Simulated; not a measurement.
# ZnWO6Sr2, r2SCAN: a self-consistent calculation at fixed positions

Program: an electronic-structure code (development build), plane waves with its own PAW datasets. The cell is disordered. It was generated, and needn't be a real material.

## Input

Lengths are in Å, energies in eV and positions fractional. Keys for the starting density, mixing and convergence are left out.

```yaml
crystal:
  lattice:
    - [4.504566, 0.136231, -0.825372]
    - [0.121424, 5.282613, -0.724002]
    - [0.291035, 0.368505, 5.359102]
  atoms:
    - { symbol: Zn, position: [0.388261, 0.983829, 0.656299] }
    - { symbol: W, position: [0.450814, 0.591165, 0.109872] }
    - { symbol: O, position: [0.259915, 0.952727, 0.989462] }
    - { symbol: O, position: [0.650797, 0.842615, 0.41675] }
    - { symbol: O, position: [0.952875, 0.642641, 0.273247] }
    - { symbol: O, position: [0.985036, 0.930976, 0.496123] }
    - { symbol: O, position: [0.310017, 0.22109, 0.262967] }
    - { symbol: O, position: [0.268402, 0.243172, 0.920851] }
    - { symbol: Sr, position: [0.907924, 0.548357, 0.713497] }
    - { symbol: Sr, position: [0.775996, 0.087218, 0.085854] }
kpoints:
  mp_grid: { grid: [4, 4, 4], shift: [0.0, 0.0, 0.5] }
magnetization:
  spin_polarized: false
scf:
  occupations: { method: cold, width: 0.1933 }
  lower_state_search: "off"
hamiltonian:
  pseudopotentials: { kind: paw }
  xc: r2scan
basis:
  ecutwfc: 500
```

## Result

- Free energy: -24231.1395 eV per cell, -2423.1139 eV per atom (its zero depends on the PAW datasets)
- Energy extrapolated to zero smearing: -24231.1357 eV per cell
- Valence electrons: 82
- k-points at the start of the run: 32
- Spin: not polarised

Electrons near each atom are the smooth valence density's integral over a sphere (radii in Å: Zn 1.40, W 1.40, O 0.95, Sr 1.40). The spheres may overlap, only waves up to 11 Å⁻¹ are summed, and the values aren't ionic charges.

| Atom | Electrons |
|---|---|
| Zn 1 | 11.85 |
| W 2 | 12.17 |
| O 3 | 5.71 |
| O 4 | 5.69 |
| O 5 | 5.54 |
| O 6 | 5.61 |
| O 7 | 5.53 |
| O 8 | 5.72 |
| Sr 9 | 8.18 |
| Sr 10 | 8.29 |

Long-wave Fourier components of the smooth valence density, as its integral over the cell times exp(-iG·r), in electrons:

| h k l | d, Å | Re | Im |
|---|---|---|---|
| 0 0 1 | 5.329 | 6.22 | -5.84 |
| 0 1 0 | 5.309 | 11.3 | 7.25 |
| 1 0 0 | 4.535 | -6.15 | -8.41 |
| 0 1 -1 | 3.874 | -9.42 | -14.1 |
| 1 0 -1 | 3.678 | -11.2 | -9.06 |
| 0 1 1 | 3.658 | -4.78 | -2.76 |
| 1 1 0 | 3.572 | -12.9 | -4.54 |
| 1 -1 0 | 3.337 | 3.90 | -7.15 |
| 1 0 1 | 3.266 | -1.44 | -5.92 |
| 1 1 -1 | 3.168 | 0.30 | 6.33 |
| 1 -1 -1 | 2.897 | -5.87 | 16.3 |
| 1 1 1 | 2.800 | 19.5 | -7.81 |
| 1 -1 1 | 2.764 | 11.5 | -5.97 |
| 0 0 2 | 2.665 | 0.79 | -9.09 |

This state isn't known to be the ground state.
